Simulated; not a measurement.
# Cu2F4, r2SCAN: a self-consistent calculation at fixed positions

Program: an electronic-structure code (development build), plane waves with its own PAW datasets. The cell is a slab in vacuum. It was generated, and needn't be a real material.

## Input

Lengths are in Å, energies in eV and positions fractional. Keys for the starting density, mixing and convergence are left out.

```yaml
crystal:
  lattice:
    - [4.626537, 0.0, 0.0]
    - [0.009608, -4.720054, 0.0]
    - [0.0, 0.0, 18.71015885]
  atoms:
    - { symbol: Cu, position: [0.99942, 0.951804, 0.54570135], spin: 1.0 }
    - { symbol: Cu, position: [0.44512, 0.448559, 0.45429866], spin: 1.0 }
    - { symbol: F, position: [0.310416, 0.642742, 0.53727496] }
    - { symbol: F, position: [0.790344, 0.783495, 0.46318174] }
    - { symbol: F, position: [0.674615, 0.20709, 0.54029159] }
    - { symbol: F, position: [0.240005, 0.168967, 0.45987997] }
kpoints:
  mp_grid: { grid: [4, 4, 1], shift: [0.5, 0.0, 0.0] }
magnetization:
  spin_polarized: true
scf:
  occupations: { method: fermi_dirac, width: 0.0204 }
hamiltonian:
  pseudopotentials: { kind: paw }
  xc: r2scan
efield:
  axis: 3
  dipole_correction: true
basis:
  ecutwfc: 500
```

## Result

- Free energy: -16496.8164 eV per cell, -2749.4694 eV per atom (its zero depends on the PAW datasets)
- Energy extrapolated to zero smearing: -16496.8164 eV per cell
- Valence electrons: 66
- k-points at the start of the run: 8
- Spin: collinear
- Total spin moment of the cell: about 2.0 μB

Electrons near each atom are the smooth valence density's integral over a sphere (radii in Å: Cu 1.40, F 0.96). The spheres may overlap, only waves up to 11 Å⁻¹ are summed, and the values aren't ionic charges. The spin moments are the program's own, from other spheres that don't overlap.

| Atom | Electrons | Spin moment, μB |
|---|---|---|
| Cu 1 | 18.21 | 0.69 |
| Cu 2 | 19.14 | 0.66 |
| F 3 | 6.69 | 0.12 |
| F 4 | 6.66 | 0.13 |
| F 5 | 6.67 | 0.12 |
| F 6 | 6.83 | 0.12 |

Long-wave Fourier components of the smooth valence density, as its integral over the cell times exp(-iG·r), in electrons:

| h k l | d, Å | Re | Im |
|---|---|---|---|
| 0 0 1 | 18.710 | -63.2 | 0.03 |
| 0 0 2 | 9.355 | 55.1 | -0.06 |
| 0 0 3 | 6.237 | -42.9 | 0.07 |
| 0 1 0 | 4.720 | 2.30 | -0.79 |
| 0 0 4 | 4.678 | 28.2 | -0.07 |
| 1 0 0 | 4.627 | -2.33 | -5.83 |
| 0 1 1 | 4.577 | -4.58 | 7.83 |
| 0 1 -1 | 4.577 | 0.19 | -6.42 |
| 1 0 1 | 4.491 | 0.42 | 12.7 |
| 1 0 -1 | 4.491 | 4.07 | -1.54 |
| 0 1 2 | 4.214 | 6.41 | -13.9 |
| 0 1 -2 | 4.214 | -2.59 | 13.0 |
| 1 0 2 | 4.147 | 1.40 | -18.1 |
| 1 0 -2 | 4.147 | -5.41 | 8.57 |

This state isn't known to be the ground state.
